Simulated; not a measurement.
# Cu4Mg4Pd4, r2SCAN: a self-consistent calculation at fixed positions

Program: an electronic-structure code (development build), plane waves with its own PAW datasets. The cell is a known structure type with other elements put in, at an estimated volume. It was generated, and needn't be a real material.

## Input

Lengths are in Å, energies in eV and positions fractional. Keys for the starting density, mixing and convergence are left out.

```yaml
crystal:
  lattice:
    - [6.705333, 0.0, 0.0]
    - [0.0, 3.900566, 0.0]
    - [0.0, 0.0, 7.818599]
  atoms:
    - { symbol: Cu, position: [0.03129, 0.25, 0.67482] }
    - { symbol: Cu, position: [0.46871, 0.75, 0.17482] }
    - { symbol: Cu, position: [0.53129, 0.25, 0.82518] }
    - { symbol: Cu, position: [0.96871, 0.75, 0.32518] }
    - { symbol: Mg, position: [0.1393, 0.25, 0.0612] }
    - { symbol: Mg, position: [0.3607, 0.75, 0.5612] }
    - { symbol: Mg, position: [0.6393, 0.25, 0.4388] }
    - { symbol: Mg, position: [0.8607, 0.75, 0.9388] }
    - { symbol: Pd, position: [0.26713, 0.25, 0.37288] }
    - { symbol: Pd, position: [0.23287, 0.75, 0.87288] }
    - { symbol: Pd, position: [0.76713, 0.25, 0.12712] }
    - { symbol: Pd, position: [0.73287, 0.75, 0.62712] }
kpoints:
  mp_grid: { grid: [3, 5, 3], shift: [0.5, 0.5, 0.0] }
magnetization:
  spin_polarized: false
scf:
  occupations: { method: fermi_dirac }
  lower_state_search: "off"
hamiltonian:
  pseudopotentials: { kind: paw }
  xc: r2scan
basis:
  ecutwfc: 500
```

## Result

- Free energy: -62173.8924 eV per cell, -5181.1577 eV per atom (its zero depends on the PAW datasets)
- Energy extrapolated to zero smearing: -62173.8185 eV per cell
- Valence electrons: 188
- k-points at the start of the run: 12
- Spin: not polarised

Electrons near each atom are the smooth valence density's integral over a sphere (radii in Å: Cu 1.40, Mg 1.40, Pd 1.40). The spheres may overlap, only waves up to 11 Å⁻¹ are summed, and the values aren't ionic charges.

| Atom | Electrons |
|---|---|
| Cu 1 | 18.22 |
| Cu 2 | 18.22 |
| Cu 3 | 18.22 |
| Cu 4 | 18.22 |
| Mg 5 | 9.24 |
| Mg 6 | 9.24 |
| Mg 7 | 9.24 |
| Mg 8 | 9.24 |
| Pd 9 | 17.34 |
| Pd 10 | 17.34 |
| Pd 11 | 17.34 |
| Pd 12 | 17.34 |

Long-wave Fourier components of the smooth valence density, as its integral over the cell times exp(-iG·r), in electrons:

| h k l | d, Å | Re | Im |
|---|---|---|---|
| 1 0 1 | 5.090 | -5.60 | 0.00 |
| 1 0 -1 | 5.090 | -5.60 | 0.00 |
| 0 0 2 | 3.909 | -16.5 | 0.00 |
| 0 1 1 | 3.490 | 6.67 | 0.00 |
| 0 1 -1 | 3.490 | -6.67 | 0.00 |
| 1 0 2 | 3.377 | 25.1 | 0.00 |
| 1 0 -2 | 3.377 | -25.1 | 0.00 |
| 2 0 0 | 3.353 | 1.70 | 0.00 |
| 1 1 1 | 3.096 | 18.0 | 0.00 |
| 1 1 -1 | 3.096 | 18.0 | 0.00 |
| 1 -1 1 | 3.096 | -18.0 | 0.00 |
| 1 -1 -1 | 3.096 | -18.0 | 0.00 |
| 2 0 1 | 3.081 | 17.1 | 0.00 |
| 2 0 -1 | 3.081 | -17.1 | 0.00 |

This state isn't known to be the ground state.
